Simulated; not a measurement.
# HgO5, PBE: a self-consistent calculation at fixed positions

Program: an electronic-structure code (development build), plane waves with its own PAW datasets. The system is an isolated atom, molecule or cluster in a periodic box.

## Input

Lengths are in Å, energies in eV and positions fractional. Keys for the starting density, mixing and convergence are left out.

```yaml
crystal:
  lattice:
    - [13.274025, 0.0, 0.0]
    - [0.0, 13.274025, 0.0]
    - [0.0, 0.0, 13.274025]
  atoms:
    - { symbol: Hg, position: [0.5, 0.5, 0.5] }
    - { symbol: O, position: [0.639292579, 0.5, 0.5] }
    - { symbol: O, position: [0.430353711, 0.620630912, 0.5] }
    - { symbol: O, position: [0.430353711, 0.379369088, 0.5] }
    - { symbol: O, position: [0.5, 0.5, 0.639292579] }
    - { symbol: O, position: [0.5, 0.5, 0.360707421] }
kpoints:
  mp_grid: { grid: [1, 1, 1], shift: [0.0, 0.0, 0.0] }
magnetization:
  spin_polarized: false
scf:
  occupations: { method: fermi_dirac, width: 0.0562 }
  lower_state_search: "off"
hamiltonian:
  pseudopotentials: { kind: paw }
  xc: pbe
basis:
  ecutwfc: 420
```

## Result

- Free energy: -16625.4299 eV per cell, -2770.9050 eV per atom (its zero depends on the PAW datasets)
- Energy extrapolated to zero smearing: -16625.3446 eV per cell
- Valence electrons: 50
- k-points at the start of the run: 1
- Spin: not polarised

Electrons near each atom are the smooth valence density's integral over a sphere (radii in Å: Hg 1.40, O 0.95). The spheres may overlap, only waves up to 11 Å⁻¹ are summed, and the values aren't ionic charges.

| Atom | Electrons |
|---|---|
| Hg 1 | 20.09 |
| O 2 | 5.40 |
| O 3 | 5.40 |
| O 4 | 5.40 |
| O 5 | 5.41 |
| O 6 | 5.41 |

Long-wave Fourier components of the smooth valence density, as its integral over the cell times exp(-iG·r), in electrons:

| h k l | d, Å | Re | Im |
|---|---|---|---|
| 0 0 1 | 13.274 | -44.5 | 0.00 |
| 0 1 0 | 13.274 | -45.6 | 0.00 |
| 1 0 0 | 13.274 | -45.6 | -0.48 |
| 0 1 1 | 9.386 | 40.3 | 0.00 |
| 0 1 -1 | 9.386 | 40.3 | 0.00 |
| 1 0 1 | 9.386 | 40.3 | 0.47 |
| 1 0 -1 | 9.386 | 40.3 | 0.47 |
| 1 1 0 | 9.386 | 41.7 | -0.90 |
| 1 -1 0 | 9.386 | 41.7 | -0.90 |
| 1 1 1 | 7.664 | -36.6 | 0.88 |
| 1 1 -1 | 7.664 | -36.6 | 0.88 |
| 1 -1 1 | 7.664 | -36.6 | 0.88 |
| 1 -1 -1 | 7.664 | -36.6 | 0.88 |
| 0 0 2 | 6.637 | 32.2 | 0.00 |

This state isn't known to be the ground state.
